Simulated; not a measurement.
# Sr2Ir4, PBE: a self-consistent calculation at fixed positions

Program: an electronic-structure code (development build), plane waves with its own PAW datasets. The cell matches entry 2310983 of the Crystallography Open Database, at 1.058 times its volume per atom.

## Input

Lengths are in Å, energies in eV and positions fractional. Keys for the starting density, mixing and convergence are left out.

```yaml
crystal:
  lattice:
    - [0.0, 3.9227, 3.9227]
    - [3.9227, 0.0, 3.9227]
    - [3.9227, 3.9227, 0.0]
  atoms:
    - { symbol: Sr, position: [0.0, 0.0, 0.0] }
    - { symbol: Sr, position: [0.25, 0.25, 0.25] }
    - { symbol: Ir, position: [0.625, 0.625, 0.625] }
    - { symbol: Ir, position: [0.125, 0.625, 0.625] }
    - { symbol: Ir, position: [0.625, 0.625, 0.125] }
    - { symbol: Ir, position: [0.625, 0.125, 0.625] }
kpoints:
  mp_grid: { grid: [4, 4, 4], shift: [0.0, 0.0, 0.0] }
magnetization:
  spin_polarized: false
scf:
  occupations: { method: fermi_dirac }
  lower_state_search: "off"
hamiltonian:
  pseudopotentials: { kind: paw }
  xc: pbe
basis:
  ecutwfc: 420
```

## Result

- Free energy: -54831.1871 eV per cell, -9138.5312 eV per atom (its zero depends on the PAW datasets)
- Energy extrapolated to zero smearing: -54831.0882 eV per cell
- Valence electrons: 88
- k-points at the start of the run: 8
- Spin: not polarised

Electrons near each atom are the smooth valence density's integral over a sphere (radii in Å: Sr 1.40, Ir 1.40). The spheres may overlap, only waves up to 11 Å⁻¹ are summed, and the values aren't ionic charges.

| Atom | Electrons |
|---|---|
| Sr 1 | 8.18 |
| Sr 2 | 8.18 |
| Ir 3 | 15.88 |
| Ir 4 | 15.88 |
| Ir 5 | 15.88 |
| Ir 6 | 15.88 |

Long-wave Fourier components of the smooth valence density, as its integral over the cell times exp(-iG·r), in electrons:

| h k l | d, Å | Re | Im |
|---|---|---|---|
| 0 0 1 | 4.529 | -12.0 | 12.0 |
| 0 1 0 | 4.529 | -12.0 | 12.0 |
| 1 0 0 | 4.529 | -12.0 | 12.0 |
| 1 1 1 | 4.529 | -12.0 | -12.0 |
| 0 1 -1 | 2.774 | 8.17 | 0.00 |
| 1 0 -1 | 2.774 | 8.17 | 0.00 |
| 1 1 2 | 2.774 | 8.17 | 0.00 |
| 1 -1 0 | 2.774 | 8.17 | 0.00 |
| 1 2 1 | 2.774 | 8.17 | 0.00 |
| 2 1 1 | 2.774 | 8.17 | 0.00 |
| 0 1 2 | 2.365 | 13.9 | 13.9 |
| 0 2 1 | 2.365 | 13.9 | 13.9 |
| 1 0 2 | 2.365 | 13.9 | 13.9 |
| 1 1 -1 | 2.365 | 13.9 | -13.9 |

This state isn't known to be the ground state.
